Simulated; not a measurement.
# Cu2S3, a composed functional: a self-consistent calculation at fixed positions

Program: an electronic-structure code (development build), plane waves with its own PAW datasets. The cell is a known structure type with other elements put in, at an estimated volume. It was generated, and needn't be a real material.

## Input

Lengths are in Å, energies in eV and positions fractional. Keys for the starting density, mixing and convergence are left out.

```yaml
crystal:
  lattice:
    - [1.76346679, 3.05441067, 0.0]
    - [-1.76346679, 3.05441067, 0.0]
    - [0.0, -2.03627411, 8.12593267]
  atoms:
    - { symbol: Cu, position: [0.4008, 0.4008, 0.2024] }
    - { symbol: Cu, position: [0.5992, 0.5992, 0.7976] }
    - { symbol: S, position: [0.0, 0.0, 0.0] }
    - { symbol: S, position: [0.2117, 0.2117, 0.6351] }
    - { symbol: S, position: [0.7883, 0.7883, 0.3649] }
kpoints:
  mp_grid: { grid: [4, 4, 1], shift: [0, 0, 0] }
magnetization:
  spin_polarized: false
scf:
  occupations: { method: fermi_dirac, width: 0.0204 }
hamiltonian:
  pseudopotentials: { kind: paw }
  xc:
    exchange: pbe
    correlation: pbe
    exx: { coeff: 0.169, omega: 0.211 }
basis:
  ecutwfc: 420
```

## Result

The hybrid ran on the mesh above. Its free energy and density were then corrected to a 6×6×3 mesh, by adding the change that a PBE run showed between the two meshes.

- Free energy: -15954.5929 eV per cell, -3190.9186 eV per atom (its zero depends on the PAW datasets)
- Valence electrons: 56
- k-points at the start of the run: 7
- Spin: not polarised

Electrons near each atom are the smooth valence density's integral over a sphere (radii in Å: Cu 1.40, S 1.32). The spheres may overlap, only waves up to 11 Å⁻¹ are summed, and the values aren't ionic charges.

| Atom | Electrons |
|---|---|
| Cu 1 | 18.41 |
| Cu 2 | 18.41 |
| S 3 | 5.14 |
| S 4 | 5.09 |
| S 5 | 5.09 |

Long-wave Fourier components of the smooth valence density, as its integral over the cell times exp(-iG·r), in electrons:

| h k l | d, Å | Re | Im |
|---|---|---|---|
| 0 0 1 | 8.126 | 8.99 | 0.00 |
| 0 0 2 | 4.063 | -23.9 | 0.00 |
| 0 1 0 | 3.031 | -19.9 | 0.00 |
| 1 0 0 | 3.031 | -19.9 | 0.00 |
| 1 1 -1 | 3.031 | -19.9 | 0.00 |
| 0 1 -1 | 2.963 | 7.32 | 0.00 |
| 1 0 -1 | 2.963 | 7.32 | 0.00 |
| 1 1 0 | 2.963 | 7.33 | 0.00 |
| 0 1 1 | 2.731 | -17.6 | 0.00 |
| 1 0 1 | 2.731 | -17.6 | 0.00 |
| 1 1 -2 | 2.731 | -17.5 | 0.00 |
| 0 0 3 | 2.709 | -15.9 | 0.00 |
| 0 1 -2 | 2.588 | 32.3 | 0.00 |
| 1 1 1 | 2.588 | 32.3 | 0.00 |

This state isn't known to be the ground state.
